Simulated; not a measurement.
# Pt2Fe2S4, a composed functional: a self-consistent calculation at fixed positions

Program: an electronic-structure code (development build), plane waves with its own PAW datasets. The cell is a known structure type with other elements put in, at an estimated volume. It was generated, and needn't be a real material.

## Input

Lengths are in Å, energies in eV and positions fractional. Keys for the starting density, mixing and convergence are left out.

```yaml
crystal:
  lattice:
    - [0.0, 5.4143174, 0.0]
    - [5.4143174, 0.0, 0.0]
    - [2.7071587, 2.7071587, -5.3347223]
  atoms:
    - { symbol: Pt, position: [0.0, 0.0, 0.0] }
    - { symbol: Pt, position: [0.75, 0.25, 0.5] }
    - { symbol: Fe, position: [0.5, 0.5, 0.0] }
    - { symbol: Fe, position: [0.25, 0.75, 0.5] }
    - { symbol: S, position: [0.375, 0.3824, 0.75] }
    - { symbol: S, position: [0.6176, 0.125, 0.25] }
    - { symbol: S, position: [0.875, 0.8676, 0.75] }
    - { symbol: S, position: [0.1324, 0.625, 0.25] }
kpoints:
  mp_grid: { grid: [4, 4, 4], shift: [0.0, 0.0, 0.5] }
magnetization:
  spin_polarized: false
scf:
  occupations: { method: fermi_dirac }
  lower_state_search: "off"
hamiltonian:
  pseudopotentials: { kind: paw }
  xc: { exchange: { rpw86: 0.5, b88: 0.5 }, correlation: lyp }
basis:
  ecutwfc: 420
```

## Result

- Free energy: -37779.8483 eV per cell, -4722.4810 eV per atom (its zero depends on the PAW datasets)
- Energy extrapolated to zero smearing: -37779.6868 eV per cell
- Valence electrons: 92
- k-points at the start of the run: 11
- Spin: not polarised

Electrons near each atom are the smooth valence density's integral over a sphere (radii in Å: Pt 1.40, Fe 1.40, S 1.32). The spheres may overlap, only waves up to 11 Å⁻¹ are summed, and the values aren't ionic charges.

| Atom | Electrons |
|---|---|
| Pt 1 | 17.07 |
| Pt 2 | 17.07 |
| Fe 3 | 15.68 |
| Fe 4 | 15.68 |
| S 5 | 5.54 |
| S 6 | 5.54 |
| S 7 | 5.54 |
| S 8 | 5.54 |

Long-wave Fourier components of the smooth valence density, as its integral over the cell times exp(-iG·r), in electrons:

| h k l | d, Å | Re | Im |
|---|---|---|---|
| 0 1 0 | 4.828 | 0.45 | -0.45 |
| 0 1 1 | 4.828 | 0.45 | 0.45 |
| 1 0 0 | 4.828 | 0.45 | 0.45 |
| 1 0 1 | 4.828 | 0.45 | -0.45 |
| 1 1 0 | 3.110 | 45.6 | 11.0 |
| 1 1 2 | 3.110 | 45.6 | -11.0 |
| 1 -1 1 | 3.110 | 45.6 | 11.0 |
| 1 -1 -1 | 3.110 | 45.6 | -11.0 |
| 0 1 2 | 2.973 | -0.47 | 0.47 |
| 0 1 -1 | 2.973 | -0.47 | -0.47 |
| 1 0 2 | 2.973 | -0.47 | -0.47 |
| 1 0 -1 | 2.973 | -0.47 | 0.47 |
| 0 2 1 | 2.707 | 32.5 | 0.00 |
| 2 0 1 | 2.707 | 32.5 | 0.00 |

This state isn't known to be the ground state.
